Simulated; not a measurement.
# La2O2F2, r2SCAN: a self-consistent calculation at fixed positions

Program: an electronic-structure code (development build), plane waves with its own PAW datasets. The cell matches entry 9009071 of the Crystallography Open Database, at 1.000 times its volume per atom.

## Input

Lengths are in Å, energies in eV and positions fractional. Keys for the starting density, mixing and convergence are left out.

```yaml
crystal:
  lattice:
    - [2.02576871, 1.16957514, 6.73822379]
    - [-2.02576871, 1.16957514, 6.73822379]
    - [0.0, -2.33916028, 6.73822379]
  atoms:
    - { symbol: La, position: [0.242, 0.242, 0.242] }
    - { symbol: La, position: [0.758, 0.758, 0.758] }
    - { symbol: O, position: [0.37, 0.37, 0.37] }
    - { symbol: O, position: [0.63, 0.63, 0.63] }
    - { symbol: F, position: [0.122, 0.122, 0.122] }
    - { symbol: F, position: [0.878, 0.878, 0.878] }
kpoints:
  mp_grid: { grid: [5, 5, 5], shift: [0.0, 0.0, 0.0] }
magnetization:
  spin_polarized: false
scf:
  occupations: { method: fermi_dirac }
  lower_state_search: "off"
hamiltonian:
  pseudopotentials: { kind: paw }
  xc: r2scan
basis:
  ecutwfc: 500
```

## Result

- Free energy: -15296.7933 eV per cell, -2549.4656 eV per atom (its zero depends on the PAW datasets)
- Energy extrapolated to zero smearing: -15296.7933 eV per cell
- Valence electrons: 48
- k-points at the start of the run: 19
- Spin: not polarised

Electrons near each atom are the smooth valence density's integral over a sphere (radii in Å: La 1.40, O 0.95, F 0.96). The spheres may overlap, only waves up to 11 Å⁻¹ are summed, and the values aren't ionic charges.

| Atom | Electrons |
|---|---|
| La 1 | 8.17 |
| La 2 | 8.17 |
| O 3 | 5.60 |
| O 4 | 5.60 |
| F 5 | 6.81 |
| F 6 | 6.81 |

Long-wave Fourier components of the smooth valence density, as its integral over the cell times exp(-iG·r), in electrons:

| h k l | d, Å | Re | Im |
|---|---|---|---|
| 1 1 1 | 6.738 | -2.28 | 0.00 |
| 0 0 1 | 3.457 | 2.12 | 0.00 |
| 0 1 0 | 3.457 | 2.12 | 0.00 |
| 1 0 0 | 3.457 | 2.12 | 0.00 |
| 2 2 2 | 3.369 | -8.78 | 0.00 |
| 0 1 1 | 3.315 | -9.55 | 0.00 |
| 1 0 1 | 3.315 | -9.55 | 0.00 |
| 1 1 0 | 3.315 | -9.55 | 0.00 |
| 1 1 2 | 2.882 | -12.3 | 0.00 |
| 1 2 1 | 2.882 | -12.3 | 0.00 |
| 2 1 1 | 2.882 | -12.3 | 0.00 |
| 1 2 2 | 2.650 | -1.12 | 0.00 |
| 2 1 2 | 2.650 | -1.12 | 0.00 |
| 2 2 1 | 2.650 | -1.12 | 0.00 |

This state isn't known to be the ground state.
